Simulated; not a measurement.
# Co3B2Ho, PBE: a self-consistent calculation at fixed positions

Program: an electronic-structure code (development build), plane waves with its own PAW datasets. The cell is a known structure type with other elements put in, then strained and with its atoms displaced. It was generated, and needn't be a real material.

## Input

Lengths are in Å, energies in eV and positions fractional. Keys for the starting density, mixing and convergence are left out.

```yaml
crystal:
  lattice:
    - [2.605425, 4.409423, -0.002826]
    - [-2.540228, 4.371782, -0.045727]
    - [0.026592, -0.017376, 3.0676]
  atoms:
    - { symbol: Co, position: [0.522644, 0.477664, 0.576378] }
    - { symbol: Co, position: [0.456774, 0.027744, 0.565081] }
    - { symbol: Co, position: [0.987664, 0.500569, 0.601357] }
    - { symbol: B, position: [0.338807, 0.338052, 0.988984] }
    - { symbol: B, position: [0.681299, 0.725646, 0.056828] }
    - { symbol: Ho, position: [0.033939, 0.997187, 0.021535] }
kpoints:
  mp_grid: { grid: [4, 4, 6], shift: [0.0, 0.0, 0.0] }
magnetization:
  spin_polarized: false
scf:
  occupations: { method: fermi_dirac }
  lower_state_search: "off"
hamiltonian:
  pseudopotentials: { kind: paw }
  xc: pbe
basis:
  ecutwfc: 420
```

## Result

- Free energy: -27008.6553 eV per cell, -4501.4425 eV per atom (its zero depends on the PAW datasets)
- Energy extrapolated to zero smearing: -27008.2677 eV per cell
- Valence electrons: 78
- k-points at the start of the run: 52
- Spin: not polarised

Electrons near each atom are the smooth valence density's integral over a sphere (radii in Å: Co 1.39, B 1.15, Ho 1.40). The spheres may overlap, only waves up to 11 Å⁻¹ are summed, and the values aren't ionic charges.

| Atom | Electrons |
|---|---|
| Co 1 | 17.04 |
| Co 2 | 17.43 |
| Co 3 | 17.24 |
| B 4 | 3.18 |
| B 5 | 2.90 |
| Ho 6 | 19.15 |

Long-wave Fourier components of the smooth valence density, as its integral over the cell times exp(-iG·r), in electrons:

| h k l | d, Å | Re | Im |
|---|---|---|---|
| 1 0 0 | 4.468 | 0.35 | -4.17 |
| 0 1 0 | 4.410 | 0.56 | -3.98 |
| 1 1 0 | 4.390 | -0.82 | -5.05 |
| 0 0 1 | 3.067 | -16.8 | 16.4 |
| 1 -1 0 | 2.572 | 2.83 | -11.6 |
| 2 1 0 | 2.560 | 0.75 | -1.42 |
| 0 1 -1 | 2.542 | 18.1 | 12.7 |
| 1 0 1 | 2.539 | 21.7 | -6.16 |
| 1 1 -1 | 2.528 | 19.4 | 7.20 |
| 1 2 0 | 2.528 | 1.93 | -2.86 |
| 1 0 -1 | 2.518 | 21.5 | 2.47 |
| 1 1 1 | 2.501 | 20.0 | -7.52 |
| 0 1 1 | 2.494 | 21.7 | -5.65 |
| 2 0 0 | 2.234 | 38.1 | -0.11 |

This state isn't known to be the ground state.
